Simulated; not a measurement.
# ReBaAg2S4, PBE with spin-orbit coupling: a self-consistent calculation at fixed positions

Program: an electronic-structure code (development build), plane waves with its own PAW datasets. The cell is a known structure type with other elements put in, at an estimated volume. It was generated, and needn't be a real material.

## Input

Lengths are in Å, energies in eV and positions fractional. Keys for the starting density, mixing and convergence are left out.

```yaml
crystal:
  lattice:
    - [-3.342336, 3.439414, 3.908231]
    - [3.342336, -3.439414, 3.908231]
    - [3.342336, 3.439414, -3.908231]
  atoms:
    - { symbol: Re, position: [0.5, 0.5, 0.0] }
    - { symbol: Ba, position: [0.0, 0.0, 0.0] }
    - { symbol: Ag, position: [0.7092, 0.2092, 0.5] }
    - { symbol: Ag, position: [0.2908, 0.7908, 0.5] }
    - { symbol: S, position: [0.85125, 0.85325, 0.384] }
    - { symbol: S, position: [0.46925, 0.46725, 0.616] }
    - { symbol: S, position: [0.14875, 0.53275, 0.002] }
    - { symbol: S, position: [0.53075, 0.14675, 0.998] }
kpoints:
  mp_grid: { grid: [4, 4, 4], shift: [0.0, 0.0, 0.0] }
magnetization:
  noncollinear: true
  spin_orbit: true
scf:
  occupations: { method: fermi_dirac }
hamiltonian:
  pseudopotentials: { kind: paw_fr }
  xc: pbe
basis:
  ecutwfc: 420
```

## Result

- Free energy: -35647.5860 eV per cell, -4455.9483 eV per atom (its zero depends on the PAW datasets)
- Energy extrapolated to zero smearing: -35647.5146 eV per cell
- Valence electrons: 87
- k-points at the start of the run: 64 (the crystal's symmetry wasn't imposed)
- Spin: spinor wavefunctions, with every site's spin moment under 0.01 μB

Electrons near each atom are the smooth valence density's integral over a sphere (radii in Å: Re 1.40, Ba 1.40, Ag 1.40, S 1.32). The spheres may overlap, only waves up to 11 Å⁻¹ are summed, and the values aren't ionic charges.

| Atom | Electrons |
|---|---|
| Re 1 | 14.04 |
| Ba 2 | 7.37 |
| Ag 3 | 18.06 |
| Ag 4 | 18.06 |
| S 5 | 5.52 |
| S 6 | 5.52 |
| S 7 | 5.52 |
| S 8 | 5.52 |

Long-wave Fourier components of the smooth valence density, as its integral over the cell times exp(-iG·r), in electrons:

| h k l | d, Å | Re | Im |
|---|---|---|---|
| 0 1 -1 | 5.164 | -17.2 | 0.00 |
| 1 0 0 | 5.164 | -17.2 | 0.00 |
| 1 0 -1 | 5.080 | -0.52 | 0.00 |
| 0 1 0 | 5.080 | -0.52 | 0.00 |
| 0 0 1 | 4.794 | -11.9 | 0.00 |
| 1 -1 0 | 4.794 | -11.9 | 0.00 |
| 1 1 -1 | 3.908 | -16.7 | 0.00 |
| 1 -1 1 | 3.439 | 31.6 | 0.00 |
| 1 -1 -1 | 3.342 | 31.0 | 0.00 |
| 0 2 -1 | 3.029 | 33.3 | -8.47 |
| 1 1 0 | 3.029 | 33.3 | 8.47 |
| 1 1 -2 | 3.029 | 33.3 | 8.47 |
| 2 0 -1 | 3.029 | 33.3 | -8.47 |
| 0 1 -2 | 2.848 | 2.83 | -5.20 |

This state isn't known to be the ground state.
